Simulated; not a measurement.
# Mg3Tm3Ga3, a composed functional: a self-consistent calculation at fixed positions

Program: an electronic-structure code (development build), plane waves with its own PAW datasets. The cell is disordered. It was generated, and needn't be a real material.

## Input

Lengths are in Å, energies in eV and positions fractional. Keys for the starting density, mixing and convergence are left out.

```yaml
crystal:
  lattice:
    - [5.143518, 0.370526, 0.495223]
    - [1.43832, 7.238, 1.016603]
    - [-0.151982, -0.166267, 5.597949]
  atoms:
    - { symbol: Mg, position: [0.778187, 0.084468, 0.459047] }
    - { symbol: Mg, position: [0.440328, 0.733114, 0.627381] }
    - { symbol: Mg, position: [0.031358, 0.624761, 0.460349] }
    - { symbol: Tm, position: [0.31183, 0.049398, 0.241635] }
    - { symbol: Tm, position: [0.393607, 0.334655, 0.777684] }
    - { symbol: Tm, position: [0.824208, 0.442723, 0.098772] }
    - { symbol: Ga, position: [0.837096, 0.803751, 0.829648] }
    - { symbol: Ga, position: [0.294479, 0.701286, 0.074952] }
    - { symbol: Ga, position: [0.002424, 0.117696, 0.82981] }
kpoints:
  mp_grid: { grid: [4, 3, 3], shift: [0.5, 0.0, 0.0] }
magnetization:
  spin_polarized: false
scf:
  occupations: { method: fermi_dirac }
  lower_state_search: "off"
hamiltonian:
  pseudopotentials: { kind: paw }
  xc: { exchange: b88, correlation: pbe }
basis:
  ecutwfc: 420
```

## Result

- Free energy: -55988.6661 eV per cell, -6220.9629 eV per atom (its zero depends on the PAW datasets)
- Energy extrapolated to zero smearing: -55988.1298 eV per cell
- Valence electrons: 138
- k-points at the start of the run: 18
- Spin: not polarised

Electrons near each atom are the smooth valence density's integral over a sphere (radii in Å: Mg 1.40, Tm 1.40, Ga 1.40). The spheres may overlap, only waves up to 11 Å⁻¹ are summed, and the values aren't ionic charges.

| Atom | Electrons |
|---|---|
| Mg 1 | 9.13 |
| Mg 2 | 9.10 |
| Mg 3 | 9.11 |
| Tm 4 | 20.97 |
| Tm 5 | 20.95 |
| Tm 6 | 20.93 |
| Ga 7 | 12.06 |
| Ga 8 | 12.07 |
| Ga 9 | 12.10 |

Long-wave Fourier components of the smooth valence density, as its integral over the cell times exp(-iG·r), in electrons:

| h k l | d, Å | Re | Im |
|---|---|---|---|
| 0 1 0 | 7.136 | -0.66 | -6.40 |
| 0 0 1 | 5.569 | 19.2 | 4.91 |
| 1 0 0 | 4.978 | 1.94 | -10.5 |
| 1 1 0 | 4.723 | -0.21 | -7.64 |
| 0 1 1 | 4.590 | -10.1 | -11.8 |
| 0 1 -1 | 4.215 | -15.7 | 1.13 |
| 1 0 1 | 3.788 | 0.24 | -2.69 |
| 1 1 1 | 3.786 | -29.7 | -9.99 |
| 1 -1 0 | 3.647 | -0.06 | -14.9 |
| 1 0 -1 | 3.639 | 9.53 | 5.57 |
| 0 2 0 | 3.568 | -0.14 | -8.98 |
| 1 1 -1 | 3.443 | 35.7 | -26.1 |
| 1 2 0 | 3.360 | -2.65 | -3.80 |
| 0 2 1 | 3.131 | -17.9 | -17.8 |

This state isn't known to be the ground state.
